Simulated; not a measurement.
# Ni3RhC4, a composed functional: a self-consistent calculation at fixed positions

Program: an electronic-structure code (development build), plane waves with its own PAW datasets. The cell is a known structure type with other elements put in, then strained and with its atoms displaced. It was generated, and needn't be a real material.

## Input

Lengths are in Å, energies in eV and positions fractional. Keys for the starting density, mixing and convergence are left out.

```yaml
crystal:
  lattice:
    - [0.025995, 3.878356, 0.002495]
    - [2.907971, 0.019173, 0.02217]
    - [1.425518, 1.945323, -5.370465]
  atoms:
    - { symbol: Ni, position: [0.491552, 0.992068, 0.003533] }
    - { symbol: Ni, position: [0.183968, 0.184927, 0.623783] }
    - { symbol: Ni, position: [0.817074, 0.824719, 0.39271] }
    - { symbol: Rh, position: [0.004038, 0.490991, 0.007542] }
    - { symbol: C, position: [0.529958, 0.369421, 0.261529] }
    - { symbol: C, position: [0.215899, 0.346169, 0.267426] }
    - { symbol: C, position: [0.464252, 0.633938, 0.748031] }
    - { symbol: C, position: [0.797539, 0.619796, 0.743247] }
kpoints:
  mp_grid: { grid: [5, 6, 4], shift: [0.0, 0.5, 0.5] }
magnetization:
  spin_polarized: false
scf:
  occupations: { method: fermi_dirac, width: 0.0842 }
  lower_state_search: "off"
hamiltonian:
  pseudopotentials: { kind: paw }
  xc: { exchange: { rpw86: 0.16, b88: 0.84 }, correlation: vwn5 }
basis:
  ecutwfc: 420
```

## Result

- Free energy: -25138.3312 eV per cell, -3142.2914 eV per atom (its zero depends on the PAW datasets)
- Energy extrapolated to zero smearing: -25138.2838 eV per cell
- Valence electrons: 87
- k-points at the start of the run: 60
- Spin: not polarised

Electrons near each atom are the smooth valence density's integral over a sphere (radii in Å: Ni 1.38, Rh 1.40, C 1.06). The spheres may overlap, only waves up to 11 Å⁻¹ are summed, and the values aren't ionic charges.

| Atom | Electrons |
|---|---|
| Ni 1 | 18.86 |
| Ni 2 | 18.61 |
| Ni 3 | 18.54 |
| Rh 4 | 17.93 |
| C 5 | 4.90 |
| C 6 | 4.94 |
| C 7 | 4.77 |
| C 8 | 4.75 |

Long-wave Fourier components of the smooth valence density, as its integral over the cell times exp(-iG·r), in electrons:

| h k l | d, Å | Re | Im |
|---|---|---|---|
| 0 0 1 | 5.382 | 5.67 | 0.23 |
| 1 0 0 | 3.650 | 5.57 | -1.31 |
| 1 0 1 | 3.647 | 2.39 | -1.45 |
| 0 1 0 | 2.818 | 8.43 | -0.56 |
| 0 1 1 | 2.796 | 4.26 | -0.43 |
| 0 0 2 | 2.691 | 17.3 | -1.27 |
| 1 0 -1 | 2.635 | -23.2 | -1.97 |
| 1 0 2 | 2.632 | -21.5 | 0.98 |
| 1 1 1 | 2.341 | 6.94 | -2.82 |
| 1 -1 0 | 2.312 | 7.20 | 1.04 |
| 0 1 -1 | 2.276 | -12.5 | -0.04 |
| 0 1 2 | 2.242 | -10.8 | 2.94 |
| 1 1 0 | 2.157 | -33.5 | -1.03 |
| 1 1 2 | 2.137 | -36.8 | 2.45 |

This state isn't known to be the ground state.
